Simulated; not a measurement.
# KTbS2, PBE with spin-orbit coupling: a self-consistent calculation at fixed positions

Program: an electronic-structure code (development build), plane waves with its own PAW datasets. The cell is strained, with displaced atoms. It was generated, and needn't be a real material.

## Input

Lengths are in Å, energies in eV and positions fractional. Keys for the starting density, mixing and convergence are left out.

```yaml
crystal:
  lattice:
    - [4.241121, -0.005502, 0.017677]
    - [-2.125325, 3.670014, 0.042384]
    - [-2.090326, 1.331649, 7.112638]
  atoms:
    - { symbol: K, position: [0.974751, 0.990395, 0.986671] }
    - { symbol: Tb, position: [0.543335, 0.585628, 0.446938], spin: 6, spin_axis: [-0.27752, 0.1768, 0.94431] }
    - { symbol: S, position: [0.229768, 0.77174, 0.702551] }
    - { symbol: S, position: [0.814036, 0.265498, 0.33097] }
kpoints:
  mp_grid: { grid: [5, 5, 3], shift: [0.0, 0.0, 0.5] }
magnetization:
  noncollinear: true
  spin_orbit: true
scf:
  occupations: { method: cold, width: 0.0141 }
hamiltonian:
  pseudopotentials: { kind: paw_fr }
  xc: pbe
basis:
  ecutwfc: 420
```

## Result

- Free energy: -13303.1484 eV per cell, -3325.7871 eV per atom (its zero depends on the PAW datasets)
- Energy extrapolated to zero smearing: -13303.1484 eV per cell
- Valence electrons: 40
- k-points at the start of the run: 75
- Spin: spinor wavefunctions
- Total spin moment of the cell: about (-2.4, 5.4, 0.4) μB

Electrons near each atom are the smooth valence density's integral over a sphere (radii in Å: K 1.40, Tb 1.40, S 1.32). The spheres may overlap, only waves up to 11 Å⁻¹ are summed, and the values aren't ionic charges. The spin moments are the program's own, under a smooth weight round each atom that overlaps its neighbours', so an atom can show some of a neighbour's spin and they needn't add up to the total.

| Atom | Electrons | Spin moment (x, y, z), μB |
|---|---|---|
| K 1 | 7.84 | 0.00, 0.00, 0.00 |
| Tb 2 | 16.77 | -2.26, 5.08, 0.41 |
| S 3 | 5.25 | -0.02, 0.04, 0.00 |
| S 4 | 5.53 | -0.02, 0.04, 0.00 |

Long-wave Fourier components of the smooth valence density, as its integral over the cell times exp(-iG·r), in electrons:

| h k l | d, Å | Re | Im |
|---|---|---|---|
| 0 0 1 | 7.102 | -12.3 | -4.28 |
| 1 0 0 | 3.627 | -4.91 | 4.22 |
| 1 -1 -1 | 3.626 | -6.30 | 1.01 |
| 0 1 0 | 3.596 | -5.18 | 6.96 |
| 0 0 2 | 3.551 | 11.1 | 9.99 |
| 0 1 1 | 3.498 | 12.0 | -0.42 |
| 1 -1 0 | 3.467 | 11.5 | 4.01 |
| 1 0 -1 | 3.444 | 9.44 | -6.58 |
| 1 0 1 | 3.052 | 20.9 | 0.87 |
| 1 -1 -2 | 3.035 | 20.5 | -3.97 |
| 0 1 -1 | 2.980 | 17.2 | -8.92 |
| 0 1 2 | 2.820 | -3.06 | -1.38 |
| 1 -1 1 | 2.774 | -1.44 | -5.62 |
| 1 0 -2 | 2.750 | 0.63 | 8.83 |

This state isn't known to be the ground state. An open f shell has many self-consistent states, and a run often ends in a higher one.
